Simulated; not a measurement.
# Lu2Sr2Cu2S6, a composed functional: a self-consistent calculation at fixed positions

Program: an electronic-structure code (development build), plane waves with its own PAW datasets. The cell is strained, with displaced atoms. It was generated, and needn't be a real material.

## Input

Lengths are in Å, energies in eV and positions fractional. Keys for the starting density, mixing and convergence are left out.

```yaml
crystal:
  lattice:
    - [3.916687, -0.056486, -0.032786]
    - [2.051863, -6.377103, -0.065998]
    - [0.084002, -0.076766, -10.120146]
  atoms:
    - { symbol: Lu, position: [0.995937, 0.024026, 0.017228] }
    - { symbol: Lu, position: [0.929329, 0.019738, 0.512442] }
    - { symbol: Sr, position: [0.786693, 0.50219, 0.767613] }
    - { symbol: Sr, position: [0.218409, 0.502479, 0.236202] }
    - { symbol: Cu, position: [0.452878, 0.049522, 0.739226] }
    - { symbol: Cu, position: [0.449462, 0.966579, 0.242361] }
    - { symbol: S, position: [0.364646, 0.283379, 0.952624] }
    - { symbol: S, position: [0.705329, 0.700276, 0.46444] }
    - { symbol: S, position: [0.709442, 0.713798, 0.051748] }
    - { symbol: S, position: [0.385298, 0.267678, 0.568127] }
    - { symbol: S, position: [0.135184, 0.830053, 0.747197] }
    - { symbol: S, position: [0.921646, 0.156075, 0.240046] }
kpoints:
  mp_grid: { grid: [5, 3, 2], shift: [0.5, 0.0, 0.5] }
magnetization:
  spin_polarized: false
scf:
  occupations: { method: gaussian, width: 0.0159 }
  lower_state_search: "off"
hamiltonian:
  pseudopotentials: { kind: paw }
  xc: { exchange: r2scan, correlation: pbe }
basis:
  ecutwfc: 500
```

## Result

- Free energy: -55310.2646 eV per cell, -4609.1887 eV per atom (its zero depends on the PAW datasets)
- Energy extrapolated to zero smearing: -55310.2646 eV per cell
- Valence electrons: 144
- k-points at the start of the run: 15
- Spin: not polarised

Electrons near each atom are the smooth valence density's integral over a sphere (radii in Å: Lu 1.40, Sr 1.40, Cu 1.40, S 1.32). The spheres may overlap, only waves up to 11 Å⁻¹ are summed, and the values aren't ionic charges.

| Atom | Electrons |
|---|---|
| Lu 1 | 22.94 |
| Lu 2 | 22.98 |
| Sr 3 | 8.03 |
| Sr 4 | 8.03 |
| Cu 5 | 18.76 |
| Cu 6 | 18.72 |
| S 7 | 5.48 |
| S 8 | 5.33 |
| S 9 | 5.43 |
| S 10 | 5.61 |
| S 11 | 5.55 |
| S 12 | 5.77 |

Long-wave Fourier components of the smooth valence density, as its integral over the cell times exp(-iG·r), in electrons:

| h k l | d, Å | Re | Im |
|---|---|---|---|
| 0 0 1 | 10.118 | 1.68 | 0.23 |
| 0 1 0 | 6.346 | 63.6 | -7.51 |
| 0 1 1 | 5.413 | 4.65 | -1.82 |
| 0 1 -1 | 5.340 | -8.30 | 0.66 |
| 0 0 2 | 5.059 | -0.48 | -14.0 |
| 0 1 2 | 3.985 | 10.7 | -15.0 |
| 0 1 -2 | 3.927 | 14.2 | 8.15 |
| 1 1 0 | 3.772 | 1.34 | -2.72 |
| 1 0 0 | 3.711 | 7.11 | -0.02 |
| 1 1 1 | 3.558 | -2.64 | -10.9 |
| 1 1 -1 | 3.511 | 4.17 | -5.91 |
| 1 0 1 | 3.497 | -1.13 | -10.3 |
| 1 0 -1 | 3.472 | 6.57 | -5.02 |
| 0 0 3 | 3.373 | -2.77 | -0.50 |

This state isn't known to be the ground state.
